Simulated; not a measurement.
# Zr2ZnCu4, a composed functional: a self-consistent calculation at fixed positions

Program: an electronic-structure code (development build), plane waves with its own PAW datasets. The cell is a crystal's, with a point defect. It was generated, and needn't be a real material.

## Input

Lengths are in Å, energies in eV and positions fractional. Keys for the starting density, mixing and convergence are left out.

```yaml
crystal:
  lattice:
    - [-2.918086, -0.022495, 3.076991]
    - [2.97934, -0.008794, 3.138245]
    - [0.013701, 6.392291, -0.031289]
  atoms:
    - { symbol: Zr, position: [0.989649, 0.947034, 0.999458] }
    - { symbol: Zr, position: [0.482342, 0.503261, 0.501696] }
    - { symbol: Zn, position: [0.53328, 0.507445, 0.973922] }
    - { symbol: Cu, position: [0.969145, 0.482541, 0.253929] }
    - { symbol: Cu, position: [0.477765, 0.003591, 0.734668] }
    - { symbol: Cu, position: [0.020866, 0.501138, 0.72135] }
    - { symbol: Cu, position: [0.524031, 0.029307, 0.258345] }
kpoints:
  mp_grid: { grid: [4, 4, 3], shift: [0.5, 0.0, 0.5] }
magnetization:
  spin_polarized: false
scf:
  occupations: { method: fermi_dirac }
  lower_state_search: "off"
hamiltonian:
  pseudopotentials: { kind: paw }
  xc: { exchange: r2scan, correlation: pbesol }
basis:
  ecutwfc: 500
```

## Result

- Free energy: -38276.8785 eV per cell, -5468.1255 eV per atom (its zero depends on the PAW datasets)
- Energy extrapolated to zero smearing: -38276.8191 eV per cell
- Valence electrons: 112
- k-points at the start of the run: 24
- Spin: not polarised

Electrons near each atom are the smooth valence density's integral over a sphere (radii in Å: Zr 1.40, Zn 1.40, Cu 1.40). The spheres may overlap, only waves up to 11 Å⁻¹ are summed, and the values aren't ionic charges.

| Atom | Electrons |
|---|---|
| Zr 1 | 10.05 |
| Zr 2 | 10.20 |
| Zn 3 | 11.48 |
| Cu 4 | 18.69 |
| Cu 5 | 18.71 |
| Cu 6 | 18.75 |
| Cu 7 | 18.62 |

Long-wave Fourier components of the smooth valence density, as its integral over the cell times exp(-iG·r), in electrons:

| h k l | d, Å | Re | Im |
|---|---|---|---|
| 0 0 1 | 6.392 | 4.48 | 1.59 |
| 0 1 0 | 4.321 | -10.6 | -1.75 |
| 1 0 0 | 4.235 | -9.72 | 2.89 |
| 0 1 -1 | 3.586 | 9.86 | 4.02 |
| 0 1 1 | 3.574 | 0.97 | 1.61 |
| 1 0 -1 | 3.547 | -5.12 | 5.11 |
| 1 0 1 | 3.514 | 13.3 | 1.90 |
| 0 0 2 | 3.196 | -37.7 | -3.13 |
| 1 1 0 | 3.107 | -37.4 | 1.54 |
| 1 -1 0 | 2.948 | -38.0 | -4.38 |
| 1 1 -1 | 2.805 | 11.7 | -1.22 |
| 1 1 1 | 2.784 | 12.6 | -0.36 |
| 1 -1 -1 | 2.682 | 13.1 | -5.13 |
| 1 -1 1 | 2.672 | 11.3 | -1.44 |

This state isn't known to be the ground state.
